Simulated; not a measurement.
# AlO2Cu, r2SCANh: a self-consistent calculation at fixed positions

Program: an electronic-structure code (development build), plane waves with its own PAW datasets. The cell matches entry 1537362 of the Crystallography Open Database, at 0.986 times its volume per atom.

## Input

Lengths are in Å, energies in eV and positions fractional. Keys for the starting density, mixing and convergence are left out.

```yaml
crystal:
  lattice:
    - [0.0, -1.46878, 2.441991]
    - [0.69181, -1.295644, -2.441991]
    - [5.177299, 1.295644, 2.441991]
  atoms:
    - { symbol: Al, position: [0.5, 0.5, 0.5], spin: 0.0 }
    - { symbol: O, position: [0.88, 0.12, 0.36], spin: 0.0 }
    - { symbol: O, position: [0.12, 0.88, 0.64], spin: 0.0 }
    - { symbol: Cu, position: [0.0, 0.0, 0.0], spin: 1.0 }
kpoints:
  mp_grid: { grid: [5, 5, 2], shift: [0, 0, 0] }
magnetization:
  spin_polarized: true
scf:
  occupations: { method: cold, width: 0.0657 }
hamiltonian:
  pseudopotentials: { kind: paw }
  xc: r2scanh
basis:
  ecutwfc: 500
```

## Result

The hybrid ran on the mesh above. Its free energy and density were then corrected to a 7×7×3 mesh, by adding the change that an r2SCAN run showed between the two meshes.

- Free energy: -8310.5677 eV per cell, -2077.6419 eV per atom (its zero depends on the PAW datasets)
- Valence electrons: 34
- k-points at the start of the run: 18
- Spin: collinear, with every site's spin moment under 0.01 μB

Electrons near each atom are the smooth valence density's integral over a sphere (radii in Å: Al 1.40, O 0.95, Cu 1.40). The spheres may overlap, only waves up to 11 Å⁻¹ are summed, and the values aren't ionic charges.

| Atom | Electrons |
|---|---|
| Al 1 | 4.94 |
| O 2 | 5.96 |
| O 3 | 5.96 |
| Cu 4 | 18.44 |

Long-wave Fourier components of the smooth valence density, as its integral over the cell times exp(-iG·r), in electrons:

| h k l | d, Å | Re | Im |
|---|---|---|---|
| 0 0 1 | 5.634 | 8.43 | 0.00 |
| 0 0 2 | 2.817 | 13.0 | 0.00 |
| 1 0 0 | 2.442 | 18.7 | 0.00 |
| 1 -1 1 | 2.442 | 18.7 | 0.00 |
| 0 1 0 | 2.442 | 18.7 | 0.00 |
| 1 0 1 | 2.369 | 13.4 | 0.00 |
| 0 1 -1 | 2.369 | 13.4 | 0.00 |
| 1 -1 0 | 2.369 | 13.4 | 0.00 |
| 1 -1 2 | 2.131 | 5.31 | 0.00 |
| 0 1 1 | 2.131 | 5.31 | 0.00 |
| 1 0 -1 | 2.131 | 5.31 | 0.00 |
| 1 0 2 | 1.993 | 6.52 | 0.00 |
| 0 1 -2 | 1.993 | 6.52 | 0.00 |
| 1 -1 -1 | 1.993 | 6.52 | 0.00 |

This state isn't known to be the ground state.
